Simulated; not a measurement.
# BaPtIn3, PBE: a self-consistent calculation at fixed positions

Program: an electronic-structure code (development build), plane waves with its own PAW datasets. The cell is a known structure type with other elements put in, at an estimated volume. It was generated, and needn't be a real material.

## Input

Lengths are in Å, energies in eV and positions fractional. Keys for the starting density, mixing and convergence are left out.

```yaml
crystal:
  lattice:
    - [0.0, 4.842522, 0.0]
    - [4.842522, 0.0, 0.0]
    - [2.421261, 2.421261, -5.429798]
  atoms:
    - { symbol: Ba, position: [0.0, 0.0, 0.0] }
    - { symbol: Pt, position: [0.6479, 0.6479, 0.7042] }
    - { symbol: In, position: [0.4004, 0.4004, 0.1992] }
    - { symbol: In, position: [0.7537, 0.2537, 0.4926] }
    - { symbol: In, position: [0.2537, 0.7537, 0.4926] }
kpoints:
  mp_grid: { grid: [4, 4, 4], shift: [0.0, 0.0, 0.5] }
magnetization:
  spin_polarized: false
scf:
  occupations: { method: fermi_dirac }
  lower_state_search: "off"
hamiltonian:
  pseudopotentials: { kind: paw }
  xc: pbe
basis:
  ecutwfc: 420
```

## Result

- Free energy: -35268.5530 eV per cell, -7053.7106 eV per atom (its zero depends on the PAW datasets)
- Energy extrapolated to zero smearing: -35268.5061 eV per cell
- Valence electrons: 67
- k-points at the start of the run: 11
- Spin: not polarised

Electrons near each atom are the smooth valence density's integral over a sphere (radii in Å: Ba 1.40, Pt 1.40, In 1.40). The spheres may overlap, only waves up to 11 Å⁻¹ are summed, and the values aren't ionic charges.

| Atom | Electrons |
|---|---|
| Ba 1 | 7.39 |
| Pt 2 | 17.05 |
| In 3 | 11.62 |
| In 4 | 11.59 |
| In 5 | 11.59 |

Long-wave Fourier components of the smooth valence density, as its integral over the cell times exp(-iG·r), in electrons:

| h k l | d, Å | Re | Im |
|---|---|---|---|
| 0 0 1 | 5.430 | -15.5 | 3.53 |
| 0 1 0 | 4.423 | -10.7 | 5.64 |
| 0 1 1 | 4.423 | -10.7 | -5.64 |
| 1 0 0 | 4.423 | -10.7 | 5.64 |
| 1 0 1 | 4.423 | -10.7 | -5.64 |
| 1 1 1 | 3.424 | 7.94 | 0.00 |
| 1 -1 0 | 3.424 | 7.94 | 0.00 |
| 0 1 2 | 2.899 | 15.3 | 3.37 |
| 0 1 -1 | 2.899 | 15.3 | -3.37 |
| 1 0 2 | 2.899 | 15.3 | 3.37 |
| 1 0 -1 | 2.899 | 15.3 | -3.37 |
| 1 1 0 | 2.896 | 17.1 | -3.78 |
| 1 1 2 | 2.896 | 17.1 | 3.78 |
| 1 -1 1 | 2.896 | 17.1 | 3.78 |

This state isn't known to be the ground state.
